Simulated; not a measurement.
# Se6Hg4Sn2, a composed functional: a self-consistent calculation at fixed positions

Program: an electronic-structure code (development build), plane waves with its own PAW datasets. The cell is a known structure type with other elements put in, at an estimated volume. It was generated, and needn't be a real material.

## Input

Lengths are in Å, energies in eV and positions fractional. Keys for the starting density, mixing and convergence are left out.

```yaml
crystal:
  lattice:
    - [0.0, 3.862162, 0.0]
    - [11.603096, -1.931081, 0.0]
    - [0.523851, 0.0, -7.416931]
  atoms:
    - { symbol: Se, position: [0.087, 0.174, 0.9884] }
    - { symbol: Se, position: [0.913, 0.826, 0.0116] }
    - { symbol: Hg, position: [0.5059, 0.0118, 0.7475] }
    - { symbol: Hg, position: [0.4941, 0.9882, 0.2525] }
    - { symbol: Hg, position: [0.3364, 0.6728, 0.7875] }
    - { symbol: Hg, position: [0.6636, 0.3272, 0.2125] }
    - { symbol: Sn, position: [0.1491, 0.2982, 0.7188] }
    - { symbol: Sn, position: [0.8509, 0.7018, 0.2812] }
    - { symbol: Se, position: [0.0894, 0.1788, 0.472] }
    - { symbol: Se, position: [0.9106, 0.8212, 0.528] }
    - { symbol: Se, position: [0.7141, 0.4282, 0.712] }
    - { symbol: Se, position: [0.2859, 0.5718, 0.288] }
kpoints:
  mp_grid: { grid: [5, 2, 3], shift: [0.0, 0.5, 0.0] }
magnetization:
  spin_polarized: false
scf:
  occupations: { method: cold, width: 0.0113 }
  lower_state_search: "off"
hamiltonian:
  pseudopotentials: { kind: paw }
  xc:
    exchange: { pbe: { weight: 1.0, kappa: 1.024, mu: 0.1373 } }
    correlation: pbe
basis:
  ecutwfc: 420
```

## Result

- Free energy: -99180.3954 eV per cell, -8265.0330 eV per atom (its zero depends on the PAW datasets)
- Energy extrapolated to zero smearing: -99180.3954 eV per cell
- Valence electrons: 204
- k-points at the start of the run: 15
- Spin: not polarised

Electrons near each atom are the smooth valence density's integral over a sphere (radii in Å: Se 1.40, Hg 1.40, Sn 1.40). The spheres may overlap, only waves up to 11 Å⁻¹ are summed, and the values aren't ionic charges.

| Atom | Electrons |
|---|---|
| Se 1 | 14.93 |
| Se 2 | 14.93 |
| Hg 3 | 18.38 |
| Hg 4 | 18.38 |
| Hg 5 | 18.41 |
| Hg 6 | 18.41 |
| Sn 7 | 12.59 |
| Sn 8 | 12.59 |
| Se 9 | 14.94 |
| Se 10 | 14.94 |
| Se 11 | 15.08 |
| Se 12 | 15.08 |

Long-wave Fourier components of the smooth valence density, as its integral over the cell times exp(-iG·r), in electrons:

| h k l | d, Å | Re | Im |
|---|---|---|---|
| 0 1 0 | 11.574 | 12.3 | 0.00 |
| 0 0 1 | 7.417 | -3.52 | 0.00 |
| 0 1 1 | 6.455 | 8.19 | 0.00 |
| 0 1 -1 | 6.054 | 0.05 | 0.00 |
| 0 2 0 | 5.787 | -21.1 | 0.00 |
| 0 2 1 | 4.727 | -7.84 | 0.00 |
| 0 2 -1 | 4.414 | -0.59 | 0.00 |
| 0 3 0 | 3.858 | 19.4 | 0.00 |
| 1 0 0 | 3.809 | 3.20 | 0.00 |
| 1 -1 0 | 3.809 | 3.20 | 0.00 |
| 0 0 2 | 3.708 | -46.5 | 0.00 |
| 0 1 2 | 3.606 | 16.1 | 0.00 |
| 0 3 1 | 3.526 | 25.6 | 0.00 |
| 0 1 -2 | 3.462 | 40.0 | 0.00 |

This state isn't known to be the ground state.
